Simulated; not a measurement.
# N2CSOH2, r2SCAN: a self-consistent calculation at fixed positions

Program: an electronic-structure code (development build), plane waves with its own PAW datasets. The system is an isolated atom, molecule or cluster in a periodic box.

## Input

Lengths are in Å, energies in eV and positions fractional. Keys for the starting density, mixing and convergence are left out.

```yaml
crystal:
  lattice:
    - [10.888332, 0.0, 0.0]
    - [0.0, 11.258615, 0.0]
    - [0.0, 0.0, 10.314101]
  atoms:
    - { symbol: "N", position: [0.605353695, 0.42647397, 0.593314375], spin: -1.0 }
    - { symbol: C, position: [0.631212597, 0.543750013, 0.543718169], spin: 1.0 }
    - { symbol: S, position: [0.559394474, 0.565856391, 0.3907819] }
    - { symbol: "N", position: [0.426429348, 0.639083323, 0.457442799] }
    - { symbol: O, position: [0.363936457, 0.594117926, 0.545102012] }
    - { symbol: H, position: [0.636063543, 0.360916677, 0.524361612] }
    - { symbol: H, position: [0.600234852, 0.612566194, 0.6092181] }
kpoints:
  mp_grid: { grid: [1, 1, 1], shift: [0.0, 0.0, 0.0] }
magnetization:
  spin_polarized: true
scf:
  occupations: { method: fermi_dirac, width: 0.0244 }
hamiltonian:
  pseudopotentials: { kind: paw }
  xc: r2scan
basis:
  ecutwfc: 500
```

## Result

- Free energy: -2520.8732 eV per cell, -360.1247 eV per atom (its zero depends on the PAW datasets)
- Energy extrapolated to zero smearing: -2520.8732 eV per cell
- Valence electrons: 28
- k-points at the start of the run: 1
- Spin: collinear
- Total spin moment of the cell: about 0.0 μB

Electrons near each atom are the smooth valence density's integral over a sphere (radii in Å: N 1.02, C 1.06, S 1.32, O 0.95, H 0.66). The spheres may overlap, only waves up to 11 Å⁻¹ are summed, and the values aren't ionic charges. The spin moments are the program's own, from other spheres that don't overlap.

| Atom | Electrons | Spin moment, μB |
|---|---|---|
| N 1 | 4.98 | -0.12 |
| C 2 | 4.28 | 0.07 |
| S 3 | 5.66 | -0.05 |
| N 4 | 5.35 | 0.03 |
| O 5 | 5.86 | 0.06 |
| H 6 | 0.86 | 0.01 |
| H 7 | 0.88 | 0.00 |

Long-wave Fourier components of the smooth valence density, as its integral over the cell times exp(-iG·r), in electrons:

| h k l | d, Å | Re | Im |
|---|---|---|---|
| 0 1 0 | 11.259 | -22.5 | 7.98 |
| 1 0 0 | 10.888 | -21.2 | 2.44 |
| 0 0 1 | 10.314 | -23.8 | 1.39 |
| 1 1 0 | 7.827 | 20.9 | -9.08 |
| 1 -1 0 | 7.827 | 13.0 | 3.38 |
| 0 1 1 | 7.605 | 21.2 | -8.56 |
| 0 1 -1 | 7.605 | 16.9 | -5.68 |
| 1 0 1 | 7.488 | 16.9 | -1.49 |
| 1 0 -1 | 7.488 | 18.8 | -1.08 |
| 1 1 1 | 6.235 | -19.2 | 8.89 |
| 1 1 -1 | 6.235 | -16.6 | 5.79 |
| 1 -1 1 | 6.235 | -7.74 | -4.46 |
| 1 -1 -1 | 6.235 | -13.2 | -2.96 |
| 0 2 0 | 5.629 | 10.0 | -10.8 |

This state isn't known to be the ground state.
